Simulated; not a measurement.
# Pd2Sc2, PBE: a self-consistent calculation at fixed positions

Program: an electronic-structure code (development build), plane waves with its own PAW datasets. The cell is strained, with displaced atoms. It was generated, and needn't be a real material.

## Input

Lengths are in Å, energies in eV and positions fractional. Keys for the starting density, mixing and convergence are left out.

```yaml
crystal:
  lattice:
    - [3.308443, 0.009054, -3.299022]
    - [8.0e-05, 3.341129, -0.008974]
    - [3.307935, -0.008895, 3.298514]
  atoms:
    - { symbol: Pd, position: [0.024298, 0.972492, 0.005743] }
    - { symbol: Pd, position: [0.465677, 0.997043, 0.490419] }
    - { symbol: Sc, position: [0.997098, 0.465906, 0.479483] }
    - { symbol: Sc, position: [0.529957, 0.489094, 0.996316] }
kpoints:
  mp_grid: { grid: [4, 5, 4], shift: [0.0, 0.5, 0.0] }
magnetization:
  spin_polarized: false
scf:
  occupations: { method: fermi_dirac }
  lower_state_search: "off"
hamiltonian:
  pseudopotentials: { kind: paw }
  xc: pbe
basis:
  ecutwfc: 420
```

## Result

- Free energy: -18220.9162 eV per cell, -4555.2290 eV per atom (its zero depends on the PAW datasets)
- Energy extrapolated to zero smearing: -18220.8764 eV per cell
- Valence electrons: 58
- k-points at the start of the run: 42
- Spin: not polarised

Electrons near each atom are the smooth valence density's integral over a sphere (radii in Å: Pd 1.40, Sc 1.40). The spheres may overlap, only waves up to 11 Å⁻¹ are summed, and the values aren't ionic charges.

| Atom | Electrons |
|---|---|
| Pd 1 | 17.35 |
| Pd 2 | 17.35 |
| Sc 3 | 9.59 |
| Sc 4 | 9.56 |

Long-wave Fourier components of the smooth valence density, as its integral over the cell times exp(-iG·r), in electrons:

| h k l | d, Å | Re | Im |
|---|---|---|---|
| 1 0 0 | 4.672 | 0.32 | -3.75 |
| 0 0 1 | 4.671 | 0.08 | -2.34 |
| 0 1 0 | 3.341 | 11.5 | 0.47 |
| 1 0 1 | 3.308 | 10.9 | 1.19 |
| 1 0 -1 | 3.299 | 11.4 | 2.69 |
| 1 1 0 | 2.723 | 0.39 | -4.24 |
| 0 1 -1 | 2.723 | -0.24 | 2.91 |
| 1 -1 0 | 2.713 | -0.42 | -5.80 |
| 0 1 1 | 2.713 | -0.38 | 2.04 |
| 1 1 -1 | 2.354 | 28.0 | 1.91 |
| 1 1 1 | 2.351 | 27.4 | 3.78 |
| 1 -1 1 | 2.351 | 27.1 | -2.38 |
| 1 -1 -1 | 2.341 | 27.1 | -4.28 |
| 2 0 0 | 2.336 | 26.4 | -0.55 |

This state isn't known to be the ground state.
